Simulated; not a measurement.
# Zn14, r2SCAN: a self-consistent calculation at fixed positions

Program: an electronic-structure code (development build), plane waves with its own PAW datasets. The cell is a slab in vacuum. It was generated, and needn't be a real material.

## Input

Lengths are in Å, energies in eV and positions fractional. Keys for the starting density, mixing and convergence are left out.

```yaml
crystal:
  lattice:
    - [4.782244, 0.0, 0.0]
    - [0.029384, -2.554829, 0.0]
    - [0.0, 0.0, 26.85144]
  atoms:
    - { symbol: Zn, position: [0.277383, 0.447515, 0.025238] }
    - { symbol: Zn, position: [0.231109, 0.955415, 0.111558] }
    - { symbol: Zn, position: [0.281252, 0.526089, 0.194826] }
    - { symbol: Zn, position: [0.263733, 0.970189, 0.276991] }
    - { symbol: Zn, position: [0.250569, 0.569469, 0.362914] }
    - { symbol: Zn, position: [0.319721, 0.00983, 0.43984] }
    - { symbol: Zn, position: [0.224593, 0.457892, 0.532091] }
    - { symbol: Zn, position: [0.751586, 0.926927, 0.060008] }
    - { symbol: Zn, position: [0.704044, 0.547551, 0.145564] }
    - { symbol: Zn, position: [0.783883, 0.934146, 0.221041] }
    - { symbol: Zn, position: [0.762154, 0.478942, 0.303716] }
    - { symbol: Zn, position: [0.742756, 0.914548, 0.380813] }
    - { symbol: Zn, position: [0.775966, 0.408186, 0.475856] }
    - { symbol: Zn, position: [0.768317, 0.951713, 0.549557] }
kpoints:
  mp_grid: { grid: [4, 7, 1], shift: [0.5, 0.5, 0.0] }
magnetization:
  spin_polarized: false
scf:
  occupations: { method: fermi_dirac, width: 0.0512 }
  lower_state_search: "off"
hamiltonian:
  pseudopotentials: { kind: paw }
  xc: r2scan
basis:
  ecutwfc: 500
```

## Result

- Free energy: -46556.4307 eV per cell, -3325.4593 eV per atom (its zero depends on the PAW datasets)
- Energy extrapolated to zero smearing: -46556.4134 eV per cell
- Valence electrons: 168
- k-points at the start of the run: 14
- Spin: not polarised

Electrons near each atom are the smooth valence density's integral over a sphere (radii in Å: Zn 1.40). The spheres may overlap, only waves up to 11 Å⁻¹ are summed, and the values aren't ionic charges.

| Atom | Electrons |
|---|---|
| Zn 1 | 11.21 |
| Zn 2 | 11.46 |
| Zn 3 | 11.61 |
| Zn 4 | 11.51 |
| Zn 5 | 11.60 |
| Zn 6 | 11.50 |
| Zn 7 | 11.33 |
| Zn 8 | 11.30 |
| Zn 9 | 11.65 |
| Zn 10 | 11.63 |
| Zn 11 | 11.60 |
| Zn 12 | 11.59 |
| Zn 13 | 11.56 |
| Zn 14 | 11.46 |

Long-wave Fourier components of the smooth valence density, as its integral over the cell times exp(-iG·r), in electrons:

| h k l | d, Å | Re | Im |
|---|---|---|---|
| 0 0 1 | 26.851 | -22.9 | -86.7 |
| 0 0 2 | 13.426 | 17.6 | -11.6 |
| 0 0 3 | 8.950 | -16.2 | -12.9 |
| 0 0 4 | 6.713 | 10.2 | -18.0 |
| 0 0 5 | 5.370 | -4.11 | 4.00 |
| 1 0 0 | 4.782 | -3.67 | 0.66 |
| 1 0 1 | 4.708 | -3.24 | -3.34 |
| 1 0 -1 | 4.708 | -2.42 | -11.4 |
| 1 0 2 | 4.505 | 2.56 | -3.57 |
| 1 0 -2 | 4.505 | -2.67 | -0.61 |
| 0 0 6 | 4.475 | 3.56 | -22.2 |
| 1 0 3 | 4.218 | -4.55 | 0.25 |
| 1 0 -3 | 4.218 | 3.34 | -12.7 |
| 1 0 4 | 3.895 | 7.35 | -9.46 |

This state isn't known to be the ground state.
